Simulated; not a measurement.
# Ce2Sn2Au2, PBE: a self-consistent calculation at fixed positions

Program: an electronic-structure code (development build), plane waves with its own PAW datasets. The cell matches entry 7209380 of the Crystallography Open Database, at 1.043 times its volume per atom.

## Input

Lengths are in Å, energies in eV and positions fractional. Keys for the starting density, mixing and convergence are left out.

```yaml
crystal:
  lattice:
    - [2.396873, 4.151503, 0.0]
    - [-2.396873, 4.151503, 0.0]
    - [0.0, 0.0, 7.82495]
  atoms:
    - { symbol: Ce, position: [0.0, 0.0, 0.02326] }
    - { symbol: Ce, position: [0.0, 0.0, 0.52326] }
    - { symbol: Sn, position: [0.6667, 0.6666, 0.8014] }
    - { symbol: Sn, position: [0.3334, 0.3333, 0.3014] }
    - { symbol: Au, position: [0.6667, 0.6666, 0.22] }
    - { symbol: Au, position: [0.3334, 0.3333, 0.72] }
kpoints:
  mp_grid: { grid: [4, 4, 3], shift: [0.0, 0.0, 0.5] }
magnetization:
  spin_polarized: false
scf:
  occupations: { method: fermi_dirac }
  lower_state_search: "off"
hamiltonian:
  pseudopotentials: { kind: paw }
  xc: pbe
basis:
  ecutwfc: 420
```

## Result

- Free energy: -51502.7059 eV per cell, -8583.7843 eV per atom (its zero depends on the PAW datasets)
- Energy extrapolated to zero smearing: -51502.4224 eV per cell
- Valence electrons: 90
- k-points at the start of the run: 17
- Spin: not polarised

Electrons near each atom are the smooth valence density's integral over a sphere (radii in Å: Ce 1.40, Sn 1.40, Au 1.40). The spheres may overlap, only waves up to 11 Å⁻¹ are summed, and the values aren't ionic charges.

| Atom | Electrons |
|---|---|
| Ce 1 | 9.29 |
| Ce 2 | 9.29 |
| Sn 3 | 12.33 |
| Sn 4 | 12.33 |
| Au 5 | 17.87 |
| Au 6 | 17.87 |

Long-wave Fourier components of the smooth valence density, as its integral over the cell times exp(-iG·r), in electrons:

| h k l | d, Å | Re | Im |
|---|---|---|---|
| 0 1 0 | 4.152 | -11.0 | -0.01 |
| 1 0 0 | 4.152 | -11.0 | 0.01 |
| 1 1 0 | 4.152 | -11.0 | 0.00 |
| 0 0 2 | 3.913 | -29.6 | -2.27 |
| 0 1 1 | 3.667 | 7.56 | 9.70 |
| 0 1 -1 | 3.667 | -7.56 | 9.70 |
| 1 0 1 | 3.667 | 7.56 | 9.70 |
| 1 0 -1 | 3.667 | -7.56 | 9.70 |
| 1 1 1 | 3.667 | -7.56 | -9.70 |
| 1 1 -1 | 3.667 | 7.56 | -9.70 |
| 0 1 2 | 2.847 | 24.5 | -2.99 |
| 0 1 -2 | 2.847 | 24.5 | 3.00 |
| 1 0 2 | 2.847 | 24.5 | -3.00 |
| 1 0 -2 | 2.847 | 24.5 | 2.99 |

This state isn't known to be the ground state.
